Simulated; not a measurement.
# F6FeNb, PBE: a self-consistent calculation at fixed positions

Program: an electronic-structure code (development build), plane waves with its own PAW datasets. The cell is strained, with displaced atoms. It was generated, and needn't be a real material.

## Input

Lengths are in Å, energies in eV and positions fractional. Keys for the starting density, mixing and convergence are left out.

```yaml
crystal:
  lattice:
    - [5.583304, 0.073969, 0.008223]
    - [-2.727593, 4.730054, 0.071261]
    - [-2.763183, 1.627348, 4.762718]
  atoms:
    - { symbol: F, position: [0.344856, 0.255229, 0.243615] }
    - { symbol: F, position: [0.756193, 0.845694, 0.269146] }
    - { symbol: F, position: [0.164316, 0.666532, 0.242341] }
    - { symbol: F, position: [0.672208, 0.729585, 0.743625] }
    - { symbol: F, position: [0.266059, 0.173493, 0.755676] }
    - { symbol: F, position: [0.839539, 0.343194, 0.725449] }
    - { symbol: Fe, position: [0.017424, 0.990458, 0.009345] }
    - { symbol: Nb, position: [0.510658, 0.505419, 0.487218] }
kpoints:
  mp_grid: { grid: [4, 4, 4], shift: [0.0, 0.0, 0.0] }
magnetization:
  spin_polarized: false
scf:
  occupations: { method: fermi_dirac }
  lower_state_search: "off"
hamiltonian:
  pseudopotentials: { kind: paw }
  xc: pbe
basis:
  ecutwfc: 420
```

## Result

- Free energy: -13885.1254 eV per cell, -1735.6407 eV per atom (its zero depends on the PAW datasets)
- Energy extrapolated to zero smearing: -13885.0099 eV per cell
- Valence electrons: 71
- k-points at the start of the run: 36
- Spin: not polarised

Electrons near each atom are the smooth valence density's integral over a sphere (radii in Å: F 0.96, Fe 1.40, Nb 1.40). The spheres may overlap, only waves up to 11 Å⁻¹ are summed, and the values aren't ionic charges.

| Atom | Electrons |
|---|---|
| F 1 | 6.70 |
| F 2 | 6.72 |
| F 3 | 6.72 |
| F 4 | 6.70 |
| F 5 | 6.69 |
| F 6 | 6.70 |
| Fe 7 | 15.52 |
| Nb 8 | 11.57 |

Long-wave Fourier components of the smooth valence density, as its integral over the cell times exp(-iG·r), in electrons:

| h k l | d, Å | Re | Im |
|---|---|---|---|
| 0 0 1 | 4.740 | 3.03 | -1.51 |
| 1 0 0 | 4.636 | 3.92 | -0.58 |
| 1 -1 -1 | 4.534 | 3.19 | -1.84 |
| 0 1 0 | 4.475 | 3.12 | 0.84 |
| 0 1 1 | 4.017 | 29.9 | -1.33 |
| 1 0 -1 | 3.986 | 29.3 | -4.11 |
| 1 -1 0 | 3.931 | 29.7 | -3.88 |
| 1 0 1 | 2.897 | 9.38 | -4.11 |
| 1 -1 -2 | 2.868 | 9.92 | -3.23 |
| 0 1 -1 | 2.807 | 9.67 | 1.64 |
| 1 1 0 | 2.793 | 4.11 | -0.14 |
| 2 -1 -1 | 2.791 | 5.18 | -3.76 |
| 1 -2 -1 | 2.729 | 2.25 | 0.51 |
| 0 1 2 | 2.477 | 4.22 | 0.77 |

This state isn't known to be the ground state.
